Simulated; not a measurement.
# Se4Ho2Rb2, r2SCAN: a self-consistent calculation at fixed positions

Program: an electronic-structure code (development build), plane waves with its own PAW datasets. The cell is strained, with displaced atoms. It was generated, and needn't be a real material.

## Input

Lengths are in Å, energies in eV and positions fractional. Keys for the starting density, mixing and convergence are left out.

```yaml
crystal:
  lattice:
    - [6.106103, 3.628701, 0.060341]
    - [-2.015158, 3.593696, -0.038447]
    - [2.128377, 1.179667, 8.138269]
  atoms:
    - { symbol: Se, position: [0.272913, 0.50418, 0.698252], spin: 0.0 }
    - { symbol: Se, position: [0.768568, 0.001299, 0.703296], spin: 0.0 }
    - { symbol: Se, position: [0.23823, 0.002059, 0.296555], spin: 0.0 }
    - { symbol: Se, position: [0.739479, 0.498541, 0.29931], spin: 0.0 }
    - { symbol: Ho, position: [0.001159, 0.498087, 0.502457], spin: 4.0 }
    - { symbol: Ho, position: [0.507491, 0.003036, 0.496228], spin: -4.0 }
    - { symbol: Rb, position: [0.994211, 0.001502, 0.004042], spin: 0.0 }
    - { symbol: Rb, position: [0.500388, 0.500672, 0.002257], spin: 0.0 }
kpoints:
  mp_grid: { grid: [3, 5, 3], shift: [0.0, 0.5, 0.5] }
magnetization:
  spin_polarized: true
scf:
  occupations: { method: fermi_dirac }
hamiltonian:
  pseudopotentials: { kind: paw }
  xc: r2scan
basis:
  ecutwfc: 500
```

## Result

- Free energy: -51148.3603 eV per cell, -6393.5450 eV per atom (its zero depends on the PAW datasets)
- Energy extrapolated to zero smearing: -51148.3591 eV per cell
- Valence electrons: 124
- k-points at the start of the run: 23
- Spin: collinear
- Total spin moment of the cell: about 0.0 μB

Electrons near each atom are the smooth valence density's integral over a sphere (radii in Å: Se 1.40, Ho 1.40, Rb 1.40). The spheres may overlap, only waves up to 11 Å⁻¹ are summed, and the values aren't ionic charges. The spin moments are the program's own, from other spheres that don't overlap.

| Atom | Electrons | Spin moment, μB |
|---|---|---|
| Se 1 | 15.14 | 0.00 |
| Se 2 | 15.15 | 0.00 |
| Se 3 | 15.14 | 0.00 |
| Se 4 | 15.17 | 0.00 |
| Ho 5 | 18.68 | 3.92 |
| Ho 6 | 18.68 | -3.92 |
| Rb 7 | 7.48 | 0.00 |
| Rb 8 | 7.48 | 0.00 |

Long-wave Fourier components of the smooth valence density, as the integral over the cell of the density times exp(-iG·r), in electrons:

| h k l | d, Å | Re | Im |
|---|---|---|---|
| 0 0 1 | 8.116 | -41.3 | -0.54 |
| 1 0 0 | 6.785 | -0.28 | 1.07 |
| 1 0 1 | 6.179 | -0.10 | -0.11 |
| 1 0 -1 | 4.583 | 0.34 | -0.40 |
| 0 1 0 | 4.118 | 0.00 | -0.58 |
| 0 0 2 | 4.058 | 0.44 | -0.52 |
| 1 0 2 | 4.048 | -0.90 | -0.46 |
| 0 1 -1 | 3.700 | 1.06 | 1.04 |
| 0 1 1 | 3.645 | 0.10 | -0.13 |
| 1 1 0 | 3.567 | -14.3 | 0.80 |
| 2 0 1 | 3.521 | -14.4 | 1.34 |
| 1 -1 0 | 3.475 | -14.9 | 0.83 |
| 1 1 1 | 3.447 | -7.81 | 0.80 |
| 1 -1 1 | 3.407 | -7.66 | 0.24 |

This state isn't known to be the ground state. An open f shell has many self-consistent states, and a run often ends in a higher one.
